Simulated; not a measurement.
# NiF6Re, PBE: a self-consistent calculation at fixed positions

Program: an electronic-structure code (development build), plane waves with its own PAW datasets. The cell is a known structure type with other elements put in, at an estimated volume. It was generated, and needn't be a real material.

## Input

Lengths are in Å, energies in eV and positions fractional. Keys for the starting density, mixing and convergence are left out.

```yaml
crystal:
  lattice:
    - [4.950094, 0.0, 0.0]
    - [-2.475047, 4.286912, 0.0]
    - [-2.475047, 1.428971, 4.578586]
  atoms:
    - { symbol: Ni, position: [0.5, 0.5, 0.5] }
    - { symbol: F, position: [0.242, 0.118, 0.751] }
    - { symbol: F, position: [0.882, 0.373, 0.751] }
    - { symbol: F, position: [0.627, 0.758, 0.751] }
    - { symbol: F, position: [0.758, 0.882, 0.249] }
    - { symbol: F, position: [0.118, 0.627, 0.249] }
    - { symbol: F, position: [0.373, 0.242, 0.249] }
    - { symbol: Re, position: [0.0, 0.0, 0.0] }
kpoints:
  mp_grid: { grid: [5, 5, 4], shift: [0.5, 0.5, 0.5] }
magnetization:
  spin_polarized: false
scf:
  occupations: { method: methfessel_paxton, width: 0.0143 }
  lower_state_search: "off"
hamiltonian:
  pseudopotentials: { kind: paw }
  xc: pbe
basis:
  ecutwfc: 420
```

## Result

- Free energy: -21554.9427 eV per cell, -2694.3678 eV per atom (its zero depends on the PAW datasets)
- Energy extrapolated to zero smearing: -21554.9426 eV per cell
- Valence electrons: 75
- k-points at the start of the run: 50
- Spin: not polarised

Electrons near each atom are the smooth valence density's integral over a sphere (radii in Å: Ni 1.38, F 0.96, Re 1.40). The spheres may overlap, only waves up to 11 Å⁻¹ are summed, and the values aren't ionic charges.

| Atom | Electrons |
|---|---|
| Ni 1 | 17.99 |
| F 2 | 6.77 |
| F 3 | 6.77 |
| F 4 | 6.77 |
| F 5 | 6.77 |
| F 6 | 6.77 |
| F 7 | 6.77 |
| Re 8 | 14.56 |

Long-wave Fourier components of the smooth valence density, as its integral over the cell times exp(-iG·r), in electrons:

| h k l | d, Å | Re | Im |
|---|---|---|---|
| 0 0 1 | 4.579 | -4.33 | 0.00 |
| 0 1 0 | 4.092 | -3.72 | 0.00 |
| 1 0 0 | 4.092 | -3.72 | 0.00 |
| 1 -1 -1 | 4.092 | -3.72 | 0.00 |
| 0 1 1 | 3.637 | 28.6 | 0.00 |
| 1 0 -1 | 3.637 | 28.6 | 0.00 |
| 1 -1 0 | 3.637 | 28.6 | 0.00 |
| 0 1 -1 | 2.680 | 16.0 | 0.00 |
| 1 0 1 | 2.680 | 16.0 | 0.00 |
| 1 -1 -2 | 2.680 | 16.0 | 0.00 |
| 1 -2 -1 | 2.475 | 5.04 | 0.00 |
| 1 1 0 | 2.475 | 5.04 | 0.00 |
| 2 -1 -1 | 2.475 | 5.04 | 0.00 |
| 0 1 2 | 2.313 | -6.59 | 0.00 |

This state isn't known to be the ground state.
